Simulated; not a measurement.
# S6Ba2Ag2Er2, PBE: a self-consistent calculation at fixed positions

Program: an electronic-structure code (development build), plane waves with its own PAW datasets. The cell is a slab in vacuum. It was generated, and needn't be a real material.

## Input

Lengths are in Å, energies in eV and positions fractional. Keys for the starting density, mixing and convergence are left out.

```yaml
crystal:
  lattice:
    - [8.830124, 0.0, 0.0]
    - [0.890374, -3.805236, 0.0]
    - [0.0, 0.0, 17.450974]
  atoms:
    - { symbol: S, position: [0.199841, 0.38774, 0.348424] }
    - { symbol: S, position: [0.557575, 0.104558, 0.458169] }
    - { symbol: S, position: [0.759154, 0.570202, 0.256444] }
    - { symbol: S, position: [0.063367, 0.961339, 0.096083] }
    - { symbol: S, position: [0.659895, 0.724482, 0.067951] }
    - { symbol: S, position: [0.416839, 0.272495, 0.187452] }
    - { symbol: Ba, position: [0.391399, 0.734712, 0.336787] }
    - { symbol: Ba, position: [0.917377, 0.937515, 0.381946] }
    - { symbol: Ag, position: [0.047239, 0.488337, 0.026037] }
    - { symbol: Ag, position: [0.068779, 0.410318, 0.213242] }
    - { symbol: Er, position: [0.379508, 0.757257, 0.095155] }
    - { symbol: Er, position: [0.765124, 0.113351, 0.167609] }
kpoints:
  mp_grid: { grid: [2, 5, 1], shift: [0.5, 0.0, 0.0] }
magnetization:
  spin_polarized: false
scf:
  occupations: { method: fermi_dirac }
  lower_state_search: "off"
hamiltonian:
  pseudopotentials: { kind: paw }
  xc: pbe
basis:
  ecutwfc: 420
```

## Result

- Free energy: -56675.4269 eV per cell, -4722.9522 eV per atom (its zero depends on the PAW datasets)
- Energy extrapolated to zero smearing: -56674.8010 eV per cell
- Valence electrons: 138
- k-points at the start of the run: 5
- Spin: not polarised

Electrons near each atom are the smooth valence density's integral over a sphere (radii in Å: S 1.32, Ba 1.40, Ag 1.40, Er 1.40). The spheres may overlap, only waves up to 11 Å⁻¹ are summed, and the values aren't ionic charges.

| Atom | Electrons |
|---|---|
| S 1 | 5.58 |
| S 2 | 5.04 |
| S 3 | 5.48 |
| S 4 | 5.55 |
| S 5 | 5.36 |
| S 6 | 5.43 |
| Ba 7 | 7.60 |
| Ba 8 | 7.36 |
| Ag 9 | 18.15 |
| Ag 10 | 17.94 |
| Er 11 | 20.16 |
| Er 12 | 20.15 |

Long-wave Fourier components of the smooth valence density, as the integral over the cell of the density times exp(-iG·r), in electrons:

| h k l | d, Å | Re | Im |
|---|---|---|---|
| 0 0 1 | 17.451 | 42.3 | -90.3 |
| 0 0 2 | 8.726 | -6.17 | -39.5 |
| 1 0 0 | 8.598 | 15.0 | -5.44 |
| 1 0 1 | 7.713 | 10.8 | -14.9 |
| 1 0 -1 | 7.713 | 11.2 | 2.64 |
| 1 0 2 | 6.124 | -0.67 | -7.76 |
| 1 0 -2 | 6.124 | -6.34 | -9.06 |
| 0 0 3 | 5.817 | -10.2 | -27.1 |
| 1 0 3 | 4.818 | 1.18 | -5.67 |
| 1 0 -3 | 4.818 | 19.4 | -30.9 |
| 0 0 4 | 4.363 | -9.70 | 0.02 |
| 2 0 0 | 4.299 | 9.10 | 2.67 |
| 2 0 1 | 4.174 | 10.7 | 1.05 |
| 2 0 -1 | 4.174 | -0.35 | -4.73 |

This state isn't known to be the ground state. Spin polarisation was switched off, and a magnetic state may lie much lower.
